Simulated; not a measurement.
# FeO3Ba, a composed functional: a self-consistent calculation at fixed positions

Program: an electronic-structure code (development build), plane waves with its own PAW datasets. The cell is strained, with displaced atoms. It was generated, and needn't be a real material.

## Input

Lengths are in Å, energies in eV and positions fractional. Keys for the starting density, mixing and convergence are left out.

```yaml
crystal:
  lattice:
    - [4.088143, -0.000406, -0.016643]
    - [-0.000406, 4.075942, -0.002779]
    - [-0.016643, -0.002779, 4.063734]
  atoms:
    - { symbol: Fe, position: [0.493877, 0.49933, 0.497548], spin: 4.0 }
    - { symbol: O, position: [0.495281, 0.502339, 0.995078] }
    - { symbol: O, position: [0.003393, 0.494177, 0.493365] }
    - { symbol: O, position: [0.499271, 0.006449, 0.499052] }
    - { symbol: Ba, position: [0.993376, 0.997161, 0.004656] }
kpoints:
  mp_grid: { grid: [3, 3, 3], shift: [0, 0, 0] }
magnetization:
  spin_polarized: true
scf:
  occupations: { method: gaussian, width: 0.0252 }
hamiltonian:
  pseudopotentials: { kind: paw }
  xc:
    exchange: pbe
    correlation: pbe
    exx: { coeff: 0.479, omega: 0.147 }
basis:
  ecutwfc: 420
```

## Result

The hybrid ran on the mesh above. Its free energy and density were then corrected to a 5×5×5 mesh, by adding the change that a PBE run showed between the two meshes.

- Free energy: -12140.6802 eV per cell, -2428.1360 eV per atom (its zero depends on the PAW datasets)
- Valence electrons: 44
- k-points at the start of the run: 14
- Spin: collinear
- Total spin moment of the cell: about 3.8 μB

Electrons near each atom are the smooth valence density's integral over a sphere (radii in Å: Fe 1.40, O 0.95, Ba 1.40). The spheres may overlap, only waves up to 11 Å⁻¹ are summed, and the values aren't ionic charges. The spin moments are the program's own, from other spheres that don't overlap.

| Atom | Electrons | Spin moment, μB |
|---|---|---|
| Fe 1 | 15.47 | 4.08 |
| O 2 | 5.66 | -0.12 |
| O 3 | 5.66 | -0.11 |
| O 4 | 5.66 | -0.13 |
| Ba 5 | 7.37 | 0.00 |

Long-wave Fourier components of the smooth valence density, as the integral over the cell of the density times exp(-iG·r), in electrons:

| h k l | d, Å | Re | Im |
|---|---|---|---|
| 1 0 0 | 4.088 | -12.5 | -0.56 |
| 0 1 0 | 4.076 | -12.5 | -0.29 |
| 0 0 1 | 4.064 | -12.5 | -0.44 |
| 1 0 -1 | 2.894 | 9.51 | 0.76 |
| 1 -1 0 | 2.887 | 9.48 | 0.70 |
| 1 1 0 | 2.886 | 9.47 | 0.82 |
| 0 1 -1 | 2.880 | 9.47 | 0.42 |
| 0 1 1 | 2.876 | 9.44 | 0.60 |
| 1 0 1 | 2.870 | 9.42 | 0.31 |
| 1 1 -1 | 2.361 | 3.55 | -0.41 |
| 1 -1 -1 | 2.359 | 3.53 | -0.26 |
| 1 -1 1 | 2.348 | 3.50 | -0.07 |
| 1 1 1 | 2.346 | 3.50 | -0.23 |
| 2 0 0 | 2.044 | 18.7 | 0.81 |

This state isn't known to be the ground state. The atoms' spin moments are those before the correction to the finer mesh. A hybrid can settle in a wrong state on a partly filled d or f shell, so these values are doubtful.
